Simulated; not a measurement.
# Pb2F2Br2, r2SCAN: a self-consistent calculation at fixed positions

Program: an electronic-structure code (development build), plane waves with its own PAW datasets. The cell is strained, with displaced atoms. It was generated, and needn't be a real material.

## Input

Lengths are in Å, energies in eV and positions fractional. Keys for the starting density, mixing and convergence are left out.

```yaml
crystal:
  lattice:
    - [4.188435, 0.005123, -0.022019]
    - [0.005123, 4.198707, -0.030347]
    - [-0.039982, -0.055104, 7.517406]
  atoms:
    - { symbol: Pb, position: [0.993126, 0.499239, 0.19737] }
    - { symbol: Pb, position: [0.499416, 0.002646, 0.799136] }
    - { symbol: F, position: [0.99163, 0.999365, 0.995428] }
    - { symbol: F, position: [0.485261, 0.494303, 0.002638] }
    - { symbol: Br, position: [0.00539, 0.498697, 0.650375] }
    - { symbol: Br, position: [0.509833, 0.007055, 0.341628] }
kpoints:
  mp_grid: { grid: [4, 4, 3], shift: [0.0, 0.5, 0.5] }
magnetization:
  spin_polarized: false
scf:
  occupations: { method: fermi_dirac }
  lower_state_search: "off"
hamiltonian:
  pseudopotentials: { kind: paw }
  xc: r2scan
basis:
  ecutwfc: 500
```

## Result

- Free energy: -31052.2407 eV per cell, -5175.3735 eV per atom (its zero depends on the PAW datasets)
- Energy extrapolated to zero smearing: -31052.2407 eV per cell
- Valence electrons: 56
- k-points at the start of the run: 24
- Spin: not polarised

Electrons near each atom are the smooth valence density's integral over a sphere (radii in Å: Pb 1.40, F 0.96, Br 1.40). The spheres may overlap, only waves up to 11 Å⁻¹ are summed, and the values aren't ionic charges.

| Atom | Electrons |
|---|---|
| Pb 1 | 11.73 |
| Pb 2 | 11.72 |
| F 3 | 6.70 |
| F 4 | 6.70 |
| Br 5 | 6.11 |
| Br 6 | 6.12 |

Long-wave Fourier components of the smooth valence density, as its integral over the cell times exp(-iG·r), in electrons:

| h k l | d, Å | Re | Im |
|---|---|---|---|
| 0 0 1 | 7.516 | 14.3 | -0.01 |
| 0 1 0 | 4.198 | 0.00 | -0.64 |
| 1 0 0 | 4.188 | 0.02 | 0.25 |
| 0 0 2 | 3.758 | -5.26 | -0.32 |
| 0 1 -1 | 3.688 | 0.01 | -10.7 |
| 1 0 -1 | 3.675 | -0.66 | 9.83 |
| 0 1 1 | 3.643 | -0.05 | 10.4 |
| 1 0 1 | 3.642 | 0.72 | -10.2 |
| 1 1 0 | 2.969 | -9.43 | 1.13 |
| 1 -1 0 | 2.962 | -9.36 | 0.32 |
| 0 1 -2 | 2.821 | -0.54 | -13.5 |
| 1 0 -2 | 2.812 | 0.49 | 12.0 |
| 1 0 2 | 2.783 | 0.36 | -12.7 |
| 0 1 2 | 2.780 | -0.29 | 13.2 |

This state isn't known to be the ground state.
